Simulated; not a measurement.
# Ta6Ho2, r2SCAN: a self-consistent calculation at fixed positions

Program: an electronic-structure code (development build), plane waves with its own PAW datasets. The cell is a known structure type with other elements put in, at an estimated volume. It was generated, and needn't be a real material.

## Input

Lengths are in Å, energies in eV and positions fractional. Keys for the starting density, mixing and convergence are left out.

```yaml
crystal:
  lattice:
    - [5.26028709, 0.0, 0.0]
    - [0.0, 5.26028709, 0.0]
    - [0.0, 0.0, 5.26028709]
  atoms:
    - { symbol: Ta, position: [0.25, 0.0, 0.5], spin: 0.0 }
    - { symbol: Ta, position: [0.5, 0.75, 0.0], spin: 0.0 }
    - { symbol: Ta, position: [0.75, 0.0, 0.5], spin: 0.0 }
    - { symbol: Ta, position: [0.5, 0.25, 0.0], spin: 0.0 }
    - { symbol: Ta, position: [0.0, 0.5, 0.75], spin: 0.0 }
    - { symbol: Ta, position: [0.0, 0.5, 0.25], spin: 0.0 }
    - { symbol: Ho, position: [0.0, 0.0, 0.0], spin: 4.0 }
    - { symbol: Ho, position: [0.5, 0.5, 0.5], spin: 4.0 }
kpoints:
  mp_grid: { grid: [4, 4, 4], shift: [0.0, 0.0, 0.0] }
magnetization:
  spin_polarized: true
scf:
  occupations: { method: fermi_dirac, width: 0.0357 }
hamiltonian:
  pseudopotentials: { kind: paw }
  xc: r2scan
basis:
  ecutwfc: 500
```

## Result

- Free energy: -82325.6680 eV per cell, -10290.7085 eV per atom (its zero depends on the PAW datasets)
- Energy extrapolated to zero smearing: -82325.6538 eV per cell
- Valence electrons: 120
- k-points at the start of the run: 10
- Spin: collinear
- Total spin moment of the cell: about 8.5 μB

Electrons near each atom are the smooth valence density's integral over a sphere (radii in Å: Ta 1.40, Ho 1.40). The spheres may overlap, only waves up to 11 Å⁻¹ are summed, and the values aren't ionic charges. The spin moments are the program's own, from other spheres that don't overlap.

| Atom | Electrons | Spin moment, μB |
|---|---|---|
| Ta 1 | 11.41 | 0.02 |
| Ta 2 | 11.41 | 0.02 |
| Ta 3 | 11.41 | 0.02 |
| Ta 4 | 11.41 | 0.02 |
| Ta 5 | 11.41 | 0.02 |
| Ta 6 | 11.41 | 0.02 |
| Ho 7 | 19.40 | 4.01 |
| Ho 8 | 19.40 | 4.01 |

Long-wave Fourier components of the smooth valence density, as its integral over the cell times exp(-iG·r), in electrons:

| h k l | d, Å | Re | Im |
|---|---|---|---|
| 0 1 1 | 3.720 | 14.3 | 0.00 |
| 0 1 -1 | 3.720 | 14.3 | 0.00 |
| 1 0 1 | 3.720 | 14.3 | 0.00 |
| 1 0 -1 | 3.720 | 14.3 | 0.00 |
| 1 1 0 | 3.720 | 14.3 | 0.00 |
| 1 -1 0 | 3.720 | 14.3 | 0.00 |
| 0 0 2 | 2.630 | 35.4 | 0.00 |
| 0 2 0 | 2.630 | 35.4 | 0.00 |
| 2 0 0 | 2.630 | 35.4 | 0.00 |
| 0 1 2 | 2.353 | 18.5 | 0.00 |
| 0 1 -2 | 2.353 | 18.5 | 0.00 |
| 0 2 1 | 2.353 | -18.5 | 0.00 |
| 0 2 -1 | 2.353 | -18.5 | 0.00 |
| 1 0 2 | 2.353 | -18.5 | 0.00 |

This state isn't known to be the ground state. An open f shell has many self-consistent states, and a run often ends in a higher one.
